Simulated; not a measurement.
# Cl2B2N2H10, BLYP: a self-consistent calculation at fixed positions

Program: an electronic-structure code (development build), plane waves with its own PAW datasets. The cell is a known structure type with other elements put in, at an estimated volume, with no exact symmetry. It was generated, and needn't be a real material.

## Input

Lengths are in Å, energies in eV and positions fractional. Keys for the starting density, mixing and convergence are left out.

```yaml
crystal:
  lattice:
    - [3.41958287, 3.00254629, -0.07169023]
    - [3.42738392, -3.01137488, -0.01830351]
    - [0.11132081, 0.07473381, -8.27141754]
  atoms:
    - { symbol: Cl, position: [0.659189, 0.346796, 0.157316] }
    - { symbol: Cl, position: [0.342353, 0.656926, 0.651648] }
    - { symbol: B, position: [0.853223, 0.141055, 0.97417] }
    - { symbol: B, position: [0.147549, 0.857348, 0.47966] }
    - { symbol: "N", position: [0.105091, 0.897347, 0.044926] }
    - { symbol: "N", position: [0.893213, 0.105234, 0.546488] }
    - { symbol: H, position: [0.973391, 0.317898, 0.908065] }
    - { symbol: H, position: [0.027065, 0.683679, 0.405302] }
    - { symbol: H, position: [0.683699, 0.027958, 0.910993] }
    - { symbol: H, position: [0.312672, 0.971873, 0.407656] }
    - { symbol: H, position: [0.213045, 0.785218, 0.951286] }
    - { symbol: H, position: [0.789138, 0.212287, 0.451984] }
    - { symbol: H, position: [0.013752, 0.7433, 0.114655] }
    - { symbol: H, position: [0.990417, 0.254023, 0.616747] }
    - { symbol: H, position: [0.262022, 0.989694, 0.11803] }
    - { symbol: H, position: [0.739937, 0.010632, 0.615084] }
kpoints:
  mp_grid: { grid: [4, 4, 2], shift: [0.5, 0.5, 0.0] }
magnetization:
  spin_polarized: false
scf:
  occupations: { method: gaussian, width: 0.1207 }
  lower_state_search: "off"
hamiltonian:
  pseudopotentials: { kind: paw }
  xc: blyp
basis:
  ecutwfc: 420
```

## Result

- Free energy: -3418.6526 eV per cell, -213.6658 eV per atom (its zero depends on the PAW datasets)
- Energy extrapolated to zero smearing: -3418.6526 eV per cell
- Valence electrons: 40
- k-points at the start of the run: 16
- Spin: not polarised

Electrons near each atom are the smooth valence density's integral over a sphere (radii in Å: Cl 1.28, B 1.15, N 1.02, H 0.66). The spheres may overlap, only waves up to 11 Å⁻¹ are summed, and the values aren't ionic charges.

| Atom | Electrons |
|---|---|
| Cl 1 | 6.30 |
| Cl 2 | 6.32 |
| B 3 | 3.68 |
| B 4 | 3.72 |
| N 5 | 5.53 |
| N 6 | 5.57 |
| H 7 | 0.85 |
| H 8 | 0.81 |
| H 9 | 0.87 |
| H 10 | 0.88 |
| H 11 | 0.96 |
| H 12 | 0.95 |
| H 13 | 0.94 |
| H 14 | 0.90 |
| H 15 | 0.84 |
| H 16 | 0.94 |

Long-wave Fourier components of the smooth valence density, as its integral over the cell times exp(-iG·r), in electrons:

| h k l | d, Å | Re | Im |
|---|---|---|---|
| 0 0 1 | 8.268 | -0.18 | -0.04 |
| 0 1 0 | 4.524 | 6.17 | 0.04 |
| 1 0 0 | 4.511 | 6.18 | 0.03 |
| 0 0 2 | 4.134 | 9.83 | -11.2 |
| 1 0 1 | 4.013 | 3.24 | 2.08 |
| 0 1 1 | 3.976 | -2.99 | -1.72 |
| 0 1 -1 | 3.962 | 3.07 | -2.06 |
| 1 0 -1 | 3.909 | -2.93 | 1.82 |
| 1 1 0 | 3.423 | 19.5 | -0.15 |
| 1 1 1 | 3.192 | -0.29 | -0.04 |
| 1 1 -1 | 3.133 | 0.01 | -0.05 |
| 1 0 2 | 3.096 | 8.29 | 1.09 |
| 0 1 2 | 3.058 | 8.56 | 1.47 |
| 0 1 -2 | 3.046 | 8.31 | -1.06 |

This state isn't known to be the ground state.
